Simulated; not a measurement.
# AsS5O, LDA: a self-consistent calculation at fixed positions

Program: an electronic-structure code (development build), plane waves with its own PAW datasets. The system is an isolated atom, molecule or cluster in a periodic box.

## Input

Lengths are in Å, energies in eV and positions fractional. Keys for the starting density, mixing and convergence are left out.

```yaml
crystal:
  lattice:
    - [14.247006, 0.0, 0.0]
    - [0.0, 14.299273, 0.0]
    - [0.0, 0.0, 13.757511]
  atoms:
    - { symbol: As, position: [0.50176052, 0.500188708, 0.497266115] }
    - { symbol: S, position: [0.39131445, 0.563502423, 0.426480858] }
    - { symbol: S, position: [0.511017237, 0.610115895, 0.594762512] }
    - { symbol: S, position: [0.60868555, 0.428234607, 0.57882874] }
    - { symbol: S, position: [0.486962169, 0.389884105, 0.405237488] }
    - { symbol: S, position: [0.591461467, 0.554123293, 0.406015121] }
    - { symbol: O, position: [0.427062262, 0.452880728, 0.564485883] }
kpoints:
  mp_grid: { grid: [1, 1, 1], shift: [0.0, 0.0, 0.0] }
magnetization:
  spin_polarized: false
scf:
  occupations: { method: fermi_dirac }
  lower_state_search: "off"
hamiltonian:
  pseudopotentials: { kind: paw }
  xc: lda
total_charge: 1
basis:
  ecutwfc: 420
```

## Result

- Free energy: -9655.1222 eV per cell, -1379.3032 eV per atom (its zero depends on the PAW datasets)
- Energy extrapolated to zero smearing: -9654.9120 eV per cell
- Valence electrons: 50
- k-points at the start of the run: 1
- Spin: not polarised

Electrons near each atom are the smooth valence density's integral over a sphere (radii in Å: As 1.40, S 1.32, O 0.95). The spheres may overlap, only waves up to 11 Å⁻¹ are summed, and the values aren't ionic charges.

| Atom | Electrons |
|---|---|
| As 1 | 17.31 |
| S 2 | 5.11 |
| S 3 | 5.10 |
| S 4 | 5.00 |
| S 5 | 5.15 |
| S 6 | 5.30 |
| O 7 | 5.71 |

Long-wave Fourier components of the smooth valence density, as its integral over the cell times exp(-iG·r), in electrons:

| h k l | d, Å | Re | Im |
|---|---|---|---|
| 0 1 0 | 14.299 | -44.4 | -0.14 |
| 1 0 0 | 14.247 | -44.5 | 0.47 |
| 0 0 1 | 13.758 | -43.8 | -0.79 |
| 1 1 0 | 10.093 | 40.0 | -0.08 |
| 1 -1 0 | 10.093 | 39.0 | -0.50 |
| 0 1 1 | 9.914 | 39.1 | 0.99 |
| 0 1 -1 | 9.914 | 39.3 | -0.46 |
| 1 0 1 | 9.897 | 38.3 | 0.45 |
| 1 0 -1 | 9.897 | 40.0 | -0.62 |
| 1 1 1 | 8.138 | -34.2 | -0.50 |
| 1 1 -1 | 8.138 | -36.8 | -0.19 |
| 1 -1 1 | 8.138 | -34.7 | -0.54 |
| 1 -1 -1 | 8.138 | -34.5 | 1.08 |
| 0 2 0 | 7.150 | 31.0 | 0.40 |

This state isn't known to be the ground state.
